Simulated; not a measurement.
# Rh2Nb2, r2SCAN with spin-orbit coupling: a self-consistent calculation at fixed positions

Program: an electronic-structure code (development build), plane waves with its own PAW datasets. The cell is a known structure type with other elements put in, at an estimated volume. It was generated, and needn't be a real material.

## Input

Lengths are in Å, energies in eV and positions fractional. Keys for the starting density, mixing and convergence are left out.

```yaml
crystal:
  lattice:
    - [4.290858, 0.0, 0.0]
    - [0.0, 4.290858, 0.0]
    - [0.0, 0.0, 3.448727]
  atoms:
    - { symbol: Rh, position: [0.0, 0.0, 0.0], spin: 1, spin_axis: [0.98588, -0.06987, 0.15219] }
    - { symbol: Nb, position: [0.0, 0.5, 0.5], spin: 1, spin_axis: [0.98588, -0.06987, 0.15219] }
    - { symbol: Nb, position: [0.5, 0.0, 0.5], spin: 1, spin_axis: [0.98588, -0.06987, 0.15219] }
    - { symbol: Rh, position: [0.5, 0.5, 0.0], spin: 1, spin_axis: [0.98588, -0.06987, 0.15219] }
kpoints:
  mp_grid: { grid: [4, 4, 5], shift: [0.5, 0.5, 0.0] }
magnetization:
  noncollinear: true
  spin_orbit: true
scf:
  occupations: { method: cold, width: 0.0145 }
hamiltonian:
  pseudopotentials: { kind: paw_fr }
  xc: r2scan
basis:
  ecutwfc: 500
```

## Result

- Free energy: -21934.5104 eV per cell, -5483.6276 eV per atom (its zero depends on the PAW datasets)
- Energy extrapolated to zero smearing: -21934.5103 eV per cell
- Valence electrons: 60
- k-points at the start of the run: 40
- Spin: spinor wavefunctions
- Total spin moment of the cell: about (0.7, -0.1, 0.1) μB

Electrons near each atom are the smooth valence density's integral over a sphere (radii in Å: Rh 1.40, Nb 1.40). The spheres may overlap, only waves up to 11 Å⁻¹ are summed, and the values aren't ionic charges. The spin moments are the program's own, under a smooth weight round each atom that overlaps its neighbours', so an atom can show some of a neighbour's spin and they needn't add up to the total.

| Atom | Electrons | Spin moment (x, y, z), μB |
|---|---|---|
| Rh 1 | 16.50 | 0.13, -0.01, 0.02 |
| Nb 2 | 11.38 | 0.15, -0.01, 0.02 |
| Nb 3 | 11.38 | 0.15, -0.01, 0.02 |
| Rh 4 | 16.50 | 0.13, -0.01, 0.02 |

Long-wave Fourier components of the smooth valence density, as its integral over the cell times exp(-iG·r), in electrons:

| h k l | d, Å | Re | Im |
|---|---|---|---|
| 0 0 1 | 3.449 | 8.23 | 0.00 |
| 1 1 0 | 3.034 | 8.02 | 0.00 |
| 1 -1 0 | 3.034 | 8.03 | 0.00 |
| 1 1 1 | 2.278 | 25.2 | 0.00 |
| 1 1 -1 | 2.278 | 25.2 | 0.00 |
| 1 -1 1 | 2.278 | 25.2 | 0.00 |
| 1 -1 -1 | 2.278 | 25.2 | 0.00 |
| 0 2 0 | 2.145 | 23.0 | 0.00 |
| 2 0 0 | 2.145 | 23.0 | 0.00 |
| 0 2 1 | 1.822 | 5.20 | 0.00 |
| 0 2 -1 | 1.822 | 5.20 | 0.00 |
| 2 0 1 | 1.822 | 5.20 | 0.00 |
| 2 0 -1 | 1.822 | 5.20 | 0.00 |
| 0 0 2 | 1.724 | 15.6 | 0.00 |

This state isn't known to be the ground state.
